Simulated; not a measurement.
# OSC2NH7, PBE: a self-consistent calculation at fixed positions

Program: an electronic-structure code (development build), plane waves with its own PAW datasets. The system is an isolated atom, molecule or cluster in a periodic box.

## Input

Lengths are in Å, energies in eV and positions fractional. Keys for the starting density, mixing and convergence are left out.

```yaml
crystal:
  lattice:
    - [12.53761, 0.0, 0.0]
    - [0.0, 10.340568, 0.0]
    - [0.0, 0.0, 10.812752]
  atoms:
    - { symbol: O, position: [0.325776176, 0.462419944, 0.571425255] }
    - { symbol: S, position: [0.44039227, 0.406667069, 0.629380029] }
    - { symbol: C, position: [0.52386174, 0.554436657, 0.596411165] }
    - { symbol: "N", position: [0.546771174, 0.551916262, 0.466720503] }
    - { symbol: C, position: [0.6327103, 0.46598806, 0.440536477] }
    - { symbol: H, position: [0.303143331, 0.5343187, 0.625510146] }
    - { symbol: H, position: [0.47520552, 0.632448371, 0.622307209] }
    - { symbol: H, position: [0.593267089, 0.547965951, 0.64849905] }
    - { symbol: H, position: [0.483413384, 0.533098504, 0.414295975] }
    - { symbol: H, position: [0.601837757, 0.367551629, 0.445086851] }
    - { symbol: H, position: [0.696856669, 0.477874818, 0.502501252] }
    - { symbol: H, position: [0.660538386, 0.473897716, 0.35150095] }
kpoints:
  mp_grid: { grid: [1, 1, 1], shift: [0.0, 0.0, 0.0] }
magnetization:
  spin_polarized: false
scf:
  occupations: { method: fermi_dirac, width: 0.0884 }
  lower_state_search: "off"
hamiltonian:
  pseudopotentials: { kind: paw }
  xc: pbe
basis:
  ecutwfc: 420
```

## Result

- Free energy: -2465.7859 eV per cell, -205.4822 eV per atom (its zero depends on the PAW datasets)
- Energy extrapolated to zero smearing: -2465.7859 eV per cell
- Valence electrons: 32
- k-points at the start of the run: 1
- Spin: not polarised

Electrons near each atom are the smooth valence density's integral over a sphere (radii in Å: O 0.95, S 1.32, C 1.06, N 1.02, H 0.66). The spheres may overlap, only waves up to 11 Å⁻¹ are summed, and the values aren't ionic charges.

| Atom | Electrons |
|---|---|
| O 1 | 5.87 |
| S 2 | 5.84 |
| C 3 | 4.71 |
| N 4 | 5.60 |
| C 5 | 4.90 |
| H 6 | 1.00 |
| H 7 | 0.93 |
| H 8 | 0.94 |
| H 9 | 1.01 |
| H 10 | 0.89 |
| H 11 | 0.93 |
| H 12 | 0.97 |

Long-wave Fourier components of the smooth valence density, as its integral over the cell times exp(-iG·r), in electrons:

| h k l | d, Å | Re | Im |
|---|---|---|---|
| 1 0 0 | 12.538 | -23.8 | -0.81 |
| 0 0 1 | 10.813 | -25.8 | 6.86 |
| 0 1 0 | 10.341 | -28.1 | -2.19 |
| 1 0 1 | 8.188 | 24.7 | -5.15 |
| 1 0 -1 | 8.188 | 13.4 | 5.55 |
| 1 1 0 | 7.977 | 19.0 | 1.41 |
| 1 -1 0 | 7.977 | 22.3 | -0.12 |
| 0 1 1 | 7.473 | 24.0 | -4.23 |
| 0 1 -1 | 7.473 | 21.8 | 7.02 |
| 1 1 1 | 6.419 | -21.3 | 2.19 |
| 1 1 -1 | 6.419 | -9.55 | -2.99 |
| 1 -1 1 | 6.419 | -22.0 | 5.98 |
| 1 -1 -1 | 6.419 | -13.6 | -5.93 |
| 2 0 0 | 6.269 | 7.82 | -1.26 |

This state isn't known to be the ground state.
